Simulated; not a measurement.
# Na4O8SiGa3, r2SCAN: a self-consistent calculation at fixed positions

Program: an electronic-structure code (development build), plane waves with its own PAW datasets. The cell is a crystal's, with a point defect. It was generated, and needn't be a real material.

## Input

Lengths are in Å, energies in eV and positions fractional. Keys for the starting density, mixing and convergence are left out.

```yaml
crystal:
  lattice:
    - [5.703078, -0.042323, 0.090562]
    - [-0.055471, 7.014909, 0.093171]
    - [0.087267, 0.068501, 5.26648]
  atoms:
    - { symbol: Na, position: [0.596361, 0.863061, 0.975206] }
    - { symbol: Na, position: [0.408462, 0.115712, 0.502874] }
    - { symbol: Na, position: [0.934064, 0.413391, 0.477905] }
    - { symbol: Na, position: [0.03676, 0.627967, 0.987282] }
    - { symbol: O, position: [0.391086, 0.184738, 0.076222] }
    - { symbol: O, position: [0.604106, 0.829126, 0.563533] }
    - { symbol: O, position: [0.087692, 0.674653, 0.581016] }
    - { symbol: O, position: [0.896658, 0.323742, 0.084658] }
    - { symbol: O, position: [0.965185, 0.928045, 0.178143] }
    - { symbol: O, position: [0.028666, 0.088933, 0.65526] }
    - { symbol: O, position: [0.545646, 0.408782, 0.658638] }
    - { symbol: O, position: [0.475319, 0.597306, 0.150026] }
    - { symbol: Si, position: [0.036284, 0.118385, 0.978904] }
    - { symbol: Ga, position: [0.945554, 0.903397, 0.489639] }
    - { symbol: Ga, position: [0.450772, 0.638011, 0.476563] }
    - { symbol: Ga, position: [0.570104, 0.355976, 0.984087] }
kpoints:
  mp_grid: { grid: [3, 3, 4], shift: [0.5, 0.5, 0.5] }
magnetization:
  spin_polarized: false
scf:
  occupations: { method: gaussian, width: 0.1334 }
  lower_state_search: "off"
hamiltonian:
  pseudopotentials: { kind: paw }
  xc: r2scan
basis:
  ecutwfc: 500
```

## Result

- Free energy: -22520.7364 eV per cell, -1407.5460 eV per atom (its zero depends on the PAW datasets)
- Energy extrapolated to zero smearing: -22520.7284 eV per cell
- Valence electrons: 127
- k-points at the start of the run: 18
- Spin: not polarised

Electrons near each atom are the smooth valence density's integral over a sphere (radii in Å: Na 1.40, O 0.95, Si 1.40, Ga 1.40). The spheres may overlap, only waves up to 11 Å⁻¹ are summed, and the values aren't ionic charges.

| Atom | Electrons |
|---|---|
| Na 1 | 8.51 |
| Na 2 | 8.44 |
| Na 3 | 8.52 |
| Na 4 | 8.43 |
| O 5 | 5.83 |
| O 6 | 5.85 |
| O 7 | 5.72 |
| O 8 | 5.78 |
| O 9 | 5.96 |
| O 10 | 5.93 |
| O 11 | 5.78 |
| O 12 | 5.77 |
| Si 13 | 4.99 |
| Ga 14 | 14.20 |
| Ga 15 | 13.54 |
| Ga 16 | 13.87 |

Long-wave Fourier components of the smooth valence density, as its integral over the cell times exp(-iG·r), in electrons:

| h k l | d, Å | Re | Im |
|---|---|---|---|
| 0 1 0 | 7.013 | -4.12 | 6.36 |
| 1 0 0 | 5.700 | -5.80 | 7.41 |
| 0 0 1 | 5.263 | -9.48 | -0.72 |
| 1 -1 0 | 4.458 | 12.1 | -5.17 |
| 1 1 0 | 4.389 | 12.4 | 4.95 |
| 0 1 1 | 4.264 | -6.21 | -13.9 |
| 0 1 -1 | 4.157 | -8.65 | -14.6 |
| 1 0 1 | 3.932 | -8.53 | 4.66 |
| 1 0 -1 | 3.805 | -7.31 | 7.27 |
| 0 2 0 | 3.506 | -0.70 | 6.53 |
| 1 1 1 | 3.442 | -5.32 | 4.32 |
| 1 -1 1 | 3.416 | -4.01 | -9.19 |
| 1 -1 -1 | 3.387 | -10.4 | -6.56 |
| 1 1 -1 | 3.303 | -1.31 | 7.52 |

This state isn't known to be the ground state.
